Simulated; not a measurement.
# URu3B2, PBE: a self-consistent calculation at fixed positions

Program: an electronic-structure code (development build), plane waves with its own PAW datasets. The cell matches entry 1510825 of the Crystallography Open Database, at 1.031 times its volume per atom.

## Input

Lengths are in Å, energies in eV and positions fractional. Keys for the starting density, mixing and convergence are left out.

```yaml
crystal:
  lattice:
    - [5.532753, 0.0, 0.0]
    - [-2.766377, 4.79151, 0.0]
    - [0.0, 0.0, 2.990677]
  atoms:
    - { symbol: U, position: [0.0, 0.0, 0.0] }
    - { symbol: Ru, position: [0.5, 0.0, 0.5] }
    - { symbol: Ru, position: [0.5, 0.5, 0.5] }
    - { symbol: Ru, position: [0.0, 0.5, 0.5] }
    - { symbol: B, position: [0.3333, 0.6667, 0.0] }
    - { symbol: B, position: [0.6666, 0.3333, 0.0] }
kpoints:
  mp_grid: { grid: [4, 4, 6], shift: [0.0, 0.0, 0.5] }
magnetization:
  spin_polarized: false
scf:
  occupations: { method: fermi_dirac }
  lower_state_search: "off"
hamiltonian:
  pseudopotentials: { kind: paw }
  xc: pbe
basis:
  ecutwfc: 420
```

## Result

- Free energy: -32041.0997 eV per cell, -5340.1833 eV per atom (its zero depends on the PAW datasets)
- Energy extrapolated to zero smearing: -32040.9970 eV per cell
- Valence electrons: 68
- k-points at the start of the run: 21
- Spin: not polarised

Electrons near each atom are the smooth valence density's integral over a sphere (radii in Å: U 1.40, Ru 1.40, B 1.15). The spheres may overlap, only waves up to 11 Å⁻¹ are summed, and the values aren't ionic charges.

| Atom | Electrons |
|---|---|
| U 1 | 10.96 |
| Ru 2 | 15.54 |
| Ru 3 | 15.54 |
| Ru 4 | 15.54 |
| B 5 | 3.18 |
| B 6 | 3.18 |

Long-wave Fourier components of the smooth valence density, as the integral over the cell of the density times exp(-iG·r), in electrons:

| h k l | d, Å | Re | Im |
|---|---|---|---|
| 0 1 0 | 4.792 | -5.74 | 0.00 |
| 1 0 0 | 4.792 | -5.74 | 0.00 |
| 1 -1 0 | 4.792 | -5.74 | 0.00 |
| 0 0 1 | 2.991 | -20.8 | 0.00 |
| 1 1 0 | 2.766 | -1.95 | 0.00 |
| 1 -2 0 | 2.766 | -1.95 | 0.00 |
| 2 -1 0 | 2.766 | -1.95 | 0.00 |
| 0 1 1 | 2.537 | 10.9 | 0.00 |
| 0 1 -1 | 2.537 | 10.9 | 0.00 |
| 1 0 1 | 2.537 | 10.9 | 0.00 |
| 1 0 -1 | 2.537 | 10.9 | 0.00 |
| 1 -1 1 | 2.537 | 10.9 | 0.00 |
| 1 -1 -1 | 2.537 | 10.9 | 0.00 |
| 0 2 0 | 2.396 | 25.0 | 0.00 |

This state isn't known to be the ground state.
